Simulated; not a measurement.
# Cu2TeBr6, a composed functional: a self-consistent calculation at fixed positions

Program: an electronic-structure code (development build), plane waves with its own PAW datasets. The cell is a known structure type with other elements put in, at an estimated volume. It was generated, and needn't be a real material.

## Input

Lengths are in Å, energies in eV and positions fractional. Keys for the starting density, mixing and convergence are left out.

```yaml
crystal:
  lattice:
    - [0.0, 5.035587, 5.035587]
    - [5.035587, 0.0, 5.035587]
    - [5.035587, 5.035587, 0.0]
  atoms:
    - { symbol: Cu, position: [0.25, 0.25, 0.25] }
    - { symbol: Cu, position: [0.75, 0.75, 0.75] }
    - { symbol: Te, position: [0.0, 0.0, 0.0] }
    - { symbol: Br, position: [0.7532, 0.2468, 0.2468] }
    - { symbol: Br, position: [0.2468, 0.7532, 0.2468] }
    - { symbol: Br, position: [0.2468, 0.7532, 0.7532] }
    - { symbol: Br, position: [0.7532, 0.2468, 0.7532] }
    - { symbol: Br, position: [0.2468, 0.2468, 0.7532] }
    - { symbol: Br, position: [0.7532, 0.7532, 0.2468] }
kpoints:
  mp_grid: { grid: [2, 2, 2], shift: [0, 0, 0] }
magnetization:
  spin_polarized: false
scf:
  occupations: { method: fermi_dirac }
hamiltonian:
  pseudopotentials: { kind: paw }
  xc:
    exchange: hjs_pbesol
    correlation: pbesol
    exx: { coeff: 0.159, omega: 0.197 }
basis:
  ecutwfc: 420
```

## Result

The hybrid ran on the mesh above. Its free energy and density were then corrected to a 3×3×3 mesh, by adding the change that a PBEsol run showed between the two meshes.

- Free energy: -36580.3550 eV per cell, -4064.4839 eV per atom (its zero depends on the PAW datasets)
- Valence electrons: 96
- k-points at the start of the run: 3
- Spin: not polarised

Electrons near each atom are the smooth valence density's integral over a sphere (radii in Å: Cu 1.40, Te 1.40, Br 1.40). The spheres may overlap, only waves up to 11 Å⁻¹ are summed, and the values aren't ionic charges.

| Atom | Electrons |
|---|---|
| Cu 1 | 17.71 |
| Cu 2 | 17.71 |
| Te 3 | 14.32 |
| Br 4 | 6.13 |
| Br 5 | 6.13 |
| Br 6 | 6.13 |
| Br 7 | 6.13 |
| Br 8 | 6.13 |
| Br 9 | 6.13 |

Long-wave Fourier components of the smooth valence density, as its integral over the cell times exp(-iG·r), in electrons:

| h k l | d, Å | Re | Im |
|---|---|---|---|
| 0 0 1 | 5.815 | 14.0 | 0.00 |
| 0 1 0 | 5.815 | 14.0 | 0.00 |
| 1 0 0 | 5.815 | 14.0 | 0.00 |
| 1 1 1 | 5.815 | 14.0 | 0.00 |
| 0 1 1 | 5.036 | -11.0 | 0.00 |
| 1 0 1 | 5.036 | -11.0 | 0.00 |
| 1 1 0 | 5.036 | -11.0 | 0.00 |
| 0 1 -1 | 3.561 | 34.0 | 0.00 |
| 1 0 -1 | 3.561 | 34.0 | 0.00 |
| 1 1 2 | 3.561 | 34.0 | 0.00 |
| 1 2 1 | 3.561 | 34.0 | 0.00 |
| 1 -1 0 | 3.561 | 34.0 | 0.00 |
| 2 1 1 | 3.561 | 34.0 | 0.00 |
| 0 1 2 | 3.037 | 9.21 | 0.00 |

This state isn't known to be the ground state.
